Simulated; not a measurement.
# Ba5P6Na6, r2SCAN: a self-consistent calculation at fixed positions

Program: an electronic-structure code (development build), plane waves with its own PAW datasets. The cell is a crystal's, with a point defect. It was generated, and needn't be a real material.

## Input

Lengths are in Å, energies in eV and positions fractional. Keys for the starting density, mixing and convergence are left out.

```yaml
crystal:
  lattice:
    - [3.889325, 6.781492, -0.02688]
    - [-3.821129, 6.742119, 0.033951]
    - [-0.071648, 0.004809, 9.40878]
  atoms:
    - { symbol: Ba, position: [0.550374, 0.392054, 0.232332] }
    - { symbol: Ba, position: [0.60907, 0.407171, 0.746526] }
    - { symbol: Ba, position: [0.438417, 0.976665, 0.28165] }
    - { symbol: Ba, position: [0.45359, 0.000455, 0.73594] }
    - { symbol: Ba, position: [0.052051, 0.582669, 0.749393] }
    - { symbol: P, position: [0.283256, 0.351387, 0.045627] }
    - { symbol: P, position: [0.306183, 0.323354, 0.509124] }
    - { symbol: P, position: [0.678786, 0.707706, 0.976365] }
    - { symbol: P, position: [0.662453, 0.612062, 0.473565] }
    - { symbol: Na, position: [0.260899, 0.7688, 0.972197] }
    - { symbol: Na, position: [0.275352, 0.721485, 0.519742] }
    - { symbol: Na, position: [0.834439, 0.930042, 0.020027] }
    - { symbol: Na, position: [0.798535, 0.963003, 0.513221] }
    - { symbol: Na, position: [0.960279, 0.225419, 0.015862] }
    - { symbol: Na, position: [0.992406, 0.286172, 0.502805] }
    - { symbol: P, position: [0.976479, 0.028727, 0.271821] }
    - { symbol: P, position: [0.948777, 0.994787, 0.74412] }
kpoints:
  mp_grid: { grid: [3, 3, 2], shift: [0.0, 0.5, 0.5] }
magnetization:
  spin_polarized: false
scf:
  occupations: { method: fermi_dirac }
  lower_state_search: "off"
hamiltonian:
  pseudopotentials: { kind: paw }
  xc: r2scan
total_charge: 1
basis:
  ecutwfc: 500
```

## Result

- Free energy: -43323.8589 eV per cell, -2548.4623 eV per atom (its zero depends on the PAW datasets)
- Energy extrapolated to zero smearing: -43323.6486 eV per cell
- Valence electrons: 133
- k-points at the start of the run: 9
- Spin: not polarised

Electrons near each atom are the smooth valence density's integral over a sphere (radii in Å: Ba 1.40, P 1.39, Na 1.40). The spheres may overlap, only waves up to 11 Å⁻¹ are summed, and the values aren't ionic charges.

| Atom | Electrons |
|---|---|
| Ba 1 | 7.40 |
| Ba 2 | 7.40 |
| Ba 3 | 7.36 |
| Ba 4 | 7.37 |
| Ba 5 | 7.44 |
| P 6 | 4.21 |
| P 7 | 4.40 |
| P 8 | 4.26 |
| P 9 | 4.37 |
| Na 10 | 8.27 |
| Na 11 | 8.33 |
| Na 12 | 8.38 |
| Na 13 | 8.38 |
| Na 14 | 8.28 |
| Na 15 | 8.43 |
| P 16 | 4.25 |
| P 17 | 4.47 |

Long-wave Fourier components of the smooth valence density, as its integral over the cell times exp(-iG·r), in electrons:

| h k l | d, Å | Re | Im |
|---|---|---|---|
| 0 0 1 | 9.408 | -2.96 | 9.19 |
| 1 1 0 | 6.761 | 13.7 | 1.66 |
| 1 0 0 | 6.727 | 2.46 | 2.10 |
| 0 1 0 | 6.668 | 10.2 | 0.37 |
| 1 0 -1 | 5.506 | 2.93 | -4.54 |
| 1 1 1 | 5.494 | -0.71 | -1.51 |
| 1 1 -1 | 5.488 | 8.59 | 4.11 |
| 0 1 1 | 5.477 | -4.05 | -2.79 |
| 1 0 1 | 5.439 | 4.16 | 7.91 |
| 0 1 -1 | 5.405 | 10.5 | 8.26 |
| 0 0 2 | 4.704 | 21.3 | -3.99 |
| 2 1 0 | 3.909 | 0.52 | -0.66 |
| 1 0 -2 | 3.879 | 20.0 | 2.11 |
| 1 2 0 | 3.874 | -14.5 | 12.9 |

This state isn't known to be the ground state.
